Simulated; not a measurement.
# SnSe4Cu2Cd, PBEsol with spin-orbit coupling: a self-consistent calculation at fixed positions

Program: an electronic-structure code (development build), plane waves with its own PAW datasets. The cell is a known structure type with other elements put in, then strained and with its atoms displaced. It was generated, and needn't be a real material.

## Input

Lengths are in Å, energies in eV and positions fractional. Keys for the starting density, mixing and convergence are left out.

```yaml
crystal:
  lattice:
    - [0.097048, 5.787105, 0.107774]
    - [5.6953, 0.097048, -0.141314]
    - [3.034582, 2.836518, -5.789375]
  atoms:
    - { symbol: Sn, position: [0.49845, 0.497573, 0.993896] }
    - { symbol: Se, position: [0.403076, 0.398381, 0.721424] }
    - { symbol: Se, position: [0.598766, 0.118982, 0.276766] }
    - { symbol: Se, position: [0.878923, 0.878618, 0.723828] }
    - { symbol: Se, position: [0.115243, 0.60175, 0.275502] }
    - { symbol: Cu, position: [0.755789, 0.247051, 0.500373], spin: 1, spin_axis: [0.42588, 0.39809, -0.8125] }
    - { symbol: Cu, position: [0.253634, 0.757533, 0.501447], spin: 1, spin_axis: [0.42588, 0.39809, -0.8125] }
    - { symbol: Cd, position: [0.997929, 0.001231, 0.001844] }
kpoints:
  mp_grid: { grid: [4, 4, 3], shift: [0.0, 0.5, 0.5] }
magnetization:
  noncollinear: true
  spin_orbit: true
scf:
  occupations: { method: fermi_dirac, width: 0.0591 }
hamiltonian:
  pseudopotentials: { kind: paw_fr }
  xc: pbesol
basis:
  ecutwfc: 420
```

## Result

- Free energy: -49016.6710 eV per cell, -6127.0839 eV per atom (its zero depends on the PAW datasets)
- Energy extrapolated to zero smearing: -49016.6707 eV per cell
- Valence electrons: 136
- k-points at the start of the run: 48
- Spin: spinor wavefunctions, with every site's spin moment under 0.01 μB

Electrons near each atom are the smooth valence density's integral over a sphere (radii in Å: Sn 1.40, Se 1.40, Cu 1.40, Cd 1.40). The spheres may overlap, only waves up to 11 Å⁻¹ are summed, and the values aren't ionic charges.

| Atom | Electrons |
|---|---|
| Sn 1 | 12.39 |
| Se 2 | 15.14 |
| Se 3 | 15.16 |
| Se 4 | 15.15 |
| Se 5 | 15.12 |
| Cu 6 | 18.67 |
| Cu 7 | 18.64 |
| Cd 8 | 18.76 |

Long-wave Fourier components of the smooth valence density, as its integral over the cell times exp(-iG·r), in electrons:

| h k l | d, Å | Re | Im |
|---|---|---|---|
| 0 0 1 | 5.764 | -15.2 | 0.40 |
| 1 0 0 | 5.249 | 3.97 | 0.61 |
| 0 1 1 | 5.204 | 2.70 | -0.84 |
| 1 0 1 | 5.091 | 3.72 | -0.95 |
| 0 1 0 | 5.003 | 5.02 | -0.14 |
| 1 1 1 | 4.128 | -6.54 | 3.55 |
| 1 -1 0 | 3.985 | -6.71 | -0.17 |
| 1 -1 -1 | 3.376 | 53.8 | -46.0 |
| 1 1 2 | 3.370 | 54.5 | -47.1 |
| 1 1 0 | 3.342 | 53.1 | 44.3 |
| 0 1 2 | 3.260 | 8.93 | -1.06 |
| 1 0 -1 | 3.258 | 8.02 | 0.92 |
| 1 -1 1 | 3.188 | 52.0 | 44.3 |
| 1 0 2 | 3.146 | 7.54 | -1.05 |

This state isn't known to be the ground state.
